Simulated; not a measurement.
# BrW, a composed functional: a self-consistent calculation at fixed positions

Program: an electronic-structure code (development build), plane waves with its own PAW datasets. The cell is a known structure type with other elements put in, at an estimated volume. It was generated, and needn't be a real material.

## Input

Lengths are in Å, energies in eV and positions fractional. Keys for the starting density, mixing and convergence are left out.

```yaml
crystal:
  lattice:
    - [0.0, 2.90353688, 2.90353688]
    - [2.90353688, 0.0, 2.90353688]
    - [2.90353688, 2.90353688, 0.0]
  atoms:
    - { symbol: Br, position: [0.5, 0.5, 0.5] }
    - { symbol: W, position: [0.0, 0.0, 0.0] }
kpoints:
  mp_grid: { grid: [5, 5, 5], shift: [0.0, 0.0, 0.0] }
magnetization:
  spin_polarized: false
scf:
  occupations: { method: fermi_dirac, width: 0.0172 }
  lower_state_search: "off"
hamiltonian:
  pseudopotentials: { kind: paw }
  xc: { exchange: r2scan, correlation: pbesol }
basis:
  ecutwfc: 500
```

## Result

- Free energy: -13202.9611 eV per cell, -6601.4806 eV per atom (its zero depends on the PAW datasets)
- Energy extrapolated to zero smearing: -13202.9581 eV per cell
- Valence electrons: 21
- k-points at the start of the run: 10
- Spin: not polarised

Electrons near each atom are the smooth valence density's integral over a sphere (radii in Å: Br 1.40, W 1.40). The spheres may overlap, only waves up to 11 Å⁻¹ are summed, and the values aren't ionic charges.

| Atom | Electrons |
|---|---|
| Br 1 | 6.15 |
| W 2 | 12.03 |

Long-wave Fourier components of the smooth valence density, as its integral over the cell times exp(-iG·r), in electrons:

| h k l | d, Å | Re | Im |
|---|---|---|---|
| 0 0 1 | 3.353 | 4.89 | 0.00 |
| 0 1 0 | 3.353 | 4.89 | 0.00 |
| 1 0 0 | 3.353 | 4.89 | 0.00 |
| 1 1 1 | 3.353 | 4.89 | 0.00 |
| 0 1 1 | 2.904 | 9.62 | 0.00 |
| 1 0 1 | 2.904 | 9.62 | 0.00 |
| 1 1 0 | 2.904 | 9.62 | 0.00 |
| 0 1 -1 | 2.053 | 5.14 | 0.00 |
| 1 0 -1 | 2.053 | 5.14 | 0.00 |
| 1 1 2 | 2.053 | 5.14 | 0.00 |
| 1 2 1 | 2.053 | 5.14 | 0.00 |
| 1 -1 0 | 2.053 | 5.14 | 0.00 |
| 2 1 1 | 2.053 | 5.14 | 0.00 |
| 0 1 2 | 1.751 | 2.72 | 0.00 |

This state isn't known to be the ground state.
